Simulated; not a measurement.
# F8Ni4, r2SCAN: a self-consistent calculation at fixed positions

Program: an electronic-structure code (development build), plane waves with its own PAW datasets. The cell matches entry 2100984 of the Crystallography Open Database, at 0.998 times its volume per atom.

## Input

Lengths are in Å, energies in eV and positions fractional. Keys for the starting density, mixing and convergence are left out.

```yaml
crystal:
  lattice:
    - [4.64702522, 0.0, 3.08182614]
    - [0.0, 4.64702522, 0.0]
    - [4.64702522, 0.0, -3.08182614]
  atoms:
    - { symbol: F, position: [0.151845, 0.30369, 0.151845] }
    - { symbol: F, position: [0.651845, 0.30369, 0.651845] }
    - { symbol: F, position: [0.348155, 0.80369, 0.848155] }
    - { symbol: F, position: [0.848155, 0.80369, 0.348155] }
    - { symbol: F, position: [0.348155, 0.69631, 0.348155] }
    - { symbol: F, position: [0.848155, 0.69631, 0.848155] }
    - { symbol: F, position: [0.151845, 0.19631, 0.651845] }
    - { symbol: F, position: [0.651845, 0.19631, 0.151845] }
    - { symbol: Ni, position: [0.0, 0.0, 0.0] }
    - { symbol: Ni, position: [0.5, 0.0, 0.5] }
    - { symbol: Ni, position: [0.0, 0.5, 0.5] }
    - { symbol: Ni, position: [0.5, 0.5, 0.0] }
kpoints:
  mp_grid: { grid: [4, 4, 4], shift: [0.5, 0.5, 0.5] }
magnetization:
  spin_polarized: true
scf:
  occupations: { method: fermi_dirac }
hamiltonian:
  pseudopotentials: { kind: paw }
  xc: r2scan
basis:
  ecutwfc: 500
```

## Result

- Free energy: -29863.0732 eV per cell, -2488.5894 eV per atom (its zero depends on the PAW datasets)
- Energy extrapolated to zero smearing: -29863.0732 eV per cell
- Valence electrons: 128
- k-points at the start of the run: 32 (the crystal's symmetry wasn't imposed)
- Spin: collinear
- Total spin moment of the cell: about 0.0 μB

Electrons near each atom are the smooth valence density's integral over a sphere (radii in Å: F 0.96, Ni 1.38). The spheres may overlap, only waves up to 11 Å⁻¹ are summed, and the values aren't ionic charges. The spin moments are the program's own, from other spheres that don't overlap.

| Atom | Electrons | Spin moment, μB |
|---|---|---|
| F 1 | 6.77 | 0.04 |
| F 2 | 6.77 | 0.04 |
| F 3 | 6.77 | -0.04 |
| F 4 | 6.77 | -0.04 |
| F 5 | 6.77 | 0.04 |
| F 6 | 6.77 | 0.04 |
| F 7 | 6.77 | -0.04 |
| F 8 | 6.77 | -0.04 |
| Ni 9 | 17.57 | -1.71 |
| Ni 10 | 17.57 | -1.71 |
| Ni 11 | 17.57 | 1.71 |
| Ni 12 | 17.57 | 1.71 |

Long-wave Fourier components of the smooth valence density, as its integral over the cell times exp(-iG·r), in electrons:

| h k l | d, Å | Re | Im |
|---|---|---|---|
| 1 1 1 | 3.286 | 60.6 | 0.00 |
| 1 -1 1 | 3.286 | 60.6 | 0.00 |
| 0 0 2 | 2.568 | 36.5 | 0.00 |
| 1 1 -1 | 2.568 | 36.5 | 0.00 |
| 1 -1 -1 | 2.568 | 36.5 | 0.00 |
| 2 0 0 | 2.568 | 36.5 | 0.00 |
| 0 2 0 | 2.324 | 18.1 | 0.00 |
| 2 0 2 | 2.324 | 18.1 | 0.00 |
| 0 1 2 | 2.248 | -32.0 | 0.00 |
| 0 1 -2 | 2.248 | 32.0 | 0.00 |
| 2 1 0 | 2.248 | -32.0 | 0.00 |
| 2 -1 0 | 2.248 | 32.0 | 0.00 |
| 1 2 1 | 2.078 | 19.7 | 0.00 |
| 1 -2 1 | 2.078 | -19.7 | 0.00 |

This state isn't known to be the ground state.
